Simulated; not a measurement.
# Rh6P4B, a composed functional: a self-consistent calculation at fixed positions

Program: an electronic-structure code (development build), plane waves with its own PAW datasets. The cell is a known structure type with other elements put in, then strained and with its atoms displaced. It was generated, and needn't be a real material.

## Input

Lengths are in Å, energies in eV and positions fractional. Keys for the starting density, mixing and convergence are left out.

```yaml
crystal:
  lattice:
    - [3.367179, 5.818658, 0.009432]
    - [-3.430073, 5.85497, -0.018839]
    - [0.014154, -0.002719, 3.383107]
  atoms:
    - { symbol: Rh, position: [0.197993, 0.608525, 0.506844] }
    - { symbol: Rh, position: [0.619046, 0.188169, 0.49884] }
    - { symbol: Rh, position: [0.201225, 0.187954, 0.489835] }
    - { symbol: Rh, position: [0.526058, 0.930579, 0.013101] }
    - { symbol: Rh, position: [0.946831, 0.512774, 0.015435] }
    - { symbol: Rh, position: [0.540052, 0.530123, 0.980345] }
    - { symbol: P, position: [0.33221, 0.332888, 0.011192] }
    - { symbol: B, position: [0.015278, 0.979577, 0.005997] }
    - { symbol: P, position: [0.814333, 0.380526, 0.50128] }
    - { symbol: P, position: [0.374947, 0.806503, 0.469916] }
    - { symbol: P, position: [0.806639, 0.811516, 0.520047] }
kpoints:
  mp_grid: { grid: [3, 3, 5], shift: [0.0, 0.0, 0.0] }
magnetization:
  spin_polarized: false
scf:
  occupations: { method: fermi_dirac }
  lower_state_search: "off"
hamiltonian:
  pseudopotentials: { kind: paw }
  xc: { exchange: { b88: 0.2, rpw86: 0.8 }, correlation: lda }
basis:
  ecutwfc: 420
```

## Result

- Free energy: -42235.6040 eV per cell, -3839.6004 eV per atom (its zero depends on the PAW datasets)
- Energy extrapolated to zero smearing: -42235.5327 eV per cell
- Valence electrons: 125
- k-points at the start of the run: 23
- Spin: not polarised

Electrons near each atom are the smooth valence density's integral over a sphere (radii in Å: Rh 1.40, P 1.39, B 1.15). The spheres may overlap, only waves up to 11 Å⁻¹ are summed, and the values aren't ionic charges.

| Atom | Electrons |
|---|---|
| Rh 1 | 16.97 |
| Rh 2 | 16.89 |
| Rh 3 | 17.01 |
| Rh 4 | 17.03 |
| Rh 5 | 17.07 |
| Rh 6 | 17.03 |
| P 7 | 6.01 |
| B 8 | 2.24 |
| P 9 | 5.66 |
| P 10 | 5.68 |
| P 11 | 5.40 |

Long-wave Fourier components of the smooth valence density, as its integral over the cell times exp(-iG·r), in electrons:

| h k l | d, Å | Re | Im |
|---|---|---|---|
| 0 1 0 | 5.901 | -15.8 | -6.40 |
| 1 0 0 | 5.846 | -16.0 | -6.31 |
| 1 1 0 | 5.837 | -15.7 | 3.12 |
| 1 -1 0 | 3.398 | -15.8 | 1.31 |
| 1 2 0 | 3.393 | -13.7 | 1.68 |
| 0 0 1 | 3.383 | -2.93 | -1.35 |
| 2 1 0 | 3.361 | -13.8 | 2.58 |
| 0 2 0 | 2.951 | 12.1 | -16.9 |
| 0 1 -1 | 2.945 | -9.94 | 18.6 |
| 1 0 1 | 2.936 | -9.71 | 16.0 |
| 1 1 -1 | 2.929 | -8.77 | -22.9 |
| 1 1 1 | 2.925 | -10.8 | -16.0 |
| 0 1 1 | 2.925 | -11.4 | 15.1 |
| 2 0 0 | 2.923 | 9.14 | -19.7 |

This state isn't known to be the ground state.
